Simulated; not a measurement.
# O3VCu, PBE +U: a self-consistent calculation at fixed positions

Program: an electronic-structure code (development build), plane waves with its own PAW datasets. The cell is strained, with displaced atoms. It was generated, and needn't be a real material.

## Input

Lengths are in Å, energies in eV and positions fractional. Keys for the starting density, mixing and convergence are left out.

```yaml
crystal:
  lattice:
    - [4.702504, 0.013504, -0.029316]
    - [2.262002, 4.765015, 0.003377]
    - [-2.300494, 1.132713, 4.094112]
  atoms:
    - { symbol: O, position: [0.35109, 0.230913, 0.972483] }
    - { symbol: V, position: [0.185139, 0.967117, 0.835384] }
    - { symbol: O, position: [0.990409, 0.774602, 0.546301] }
    - { symbol: O, position: [0.275156, 0.756237, 0.199301] }
    - { symbol: Cu, position: [0.230995, 0.415472, 0.372969] }
kpoints:
  mp_grid: { grid: [5, 4, 5], shift: [0.5, 0.5, 0.5] }
magnetization:
  spin_polarized: true
scf:
  occupations: { method: fermi_dirac, width: 0.0295 }
hamiltonian:
  pseudopotentials: { kind: paw }
  xc: pbe
  hubbard:
    projectors: atomic
    sites:
      - { species: Cu, l: d, u_eff: 4.73 }
      - { species: V, l: d, u_eff: 3.99 }
basis:
  ecutwfc: 420
```

## Result

- Free energy: -11230.7163 eV per cell, -2246.1433 eV per atom (its zero depends on the PAW datasets)
- Energy extrapolated to zero smearing: -11230.7137 eV per cell
- Valence electrons: 50
- k-points at the start of the run: 50
- Spin: collinear
- Total spin moment of the cell: about 0.0 μB

Electrons near each atom are the smooth valence density's integral over a sphere (radii in Å: O 0.95, V 1.40, Cu 1.40). The spheres may overlap, only waves up to 11 Å⁻¹ are summed, and the values aren't ionic charges. The spin moments are the program's own, from other spheres that don't overlap.

| Atom | Electrons | Spin moment, μB |
|---|---|---|
| O 1 | 5.47 | -0.37 |
| V 2 | 12.78 | 1.13 |
| O 3 | 5.47 | -0.54 |
| O 4 | 5.49 | -0.50 |
| Cu 5 | 18.05 | -0.18 |

Long-wave Fourier components of the smooth valence density, as the integral over the cell of the density times exp(-iG·r), in electrons:

| h k l | d, Å | Re | Im |
|---|---|---|---|
| 0 1 0 | 4.578 | -2.70 | -0.95 |
| 0 0 1 | 4.075 | -4.44 | -5.78 |
| 1 0 -1 | 3.933 | 0.48 | -3.01 |
| 1 1 0 | 3.917 | -3.15 | 11.6 |
| 1 0 0 | 3.579 | 6.64 | -32.2 |
| 0 1 1 | 3.565 | 10.7 | 15.7 |
| 1 1 -1 | 3.514 | -6.28 | -20.9 |
| 0 1 -1 | 2.700 | 15.1 | -16.0 |
| 1 -1 -1 | 2.638 | -19.6 | -13.2 |
| 1 2 0 | 2.602 | 16.6 | -1.52 |
| 1 1 1 | 2.427 | 15.5 | -6.97 |
| 1 0 -2 | 2.414 | -17.4 | 2.12 |
| 2 1 -1 | 2.351 | -12.5 | -4.37 |
| 1 -1 0 | 2.316 | 6.30 | -0.40 |

This state isn't known to be the ground state.
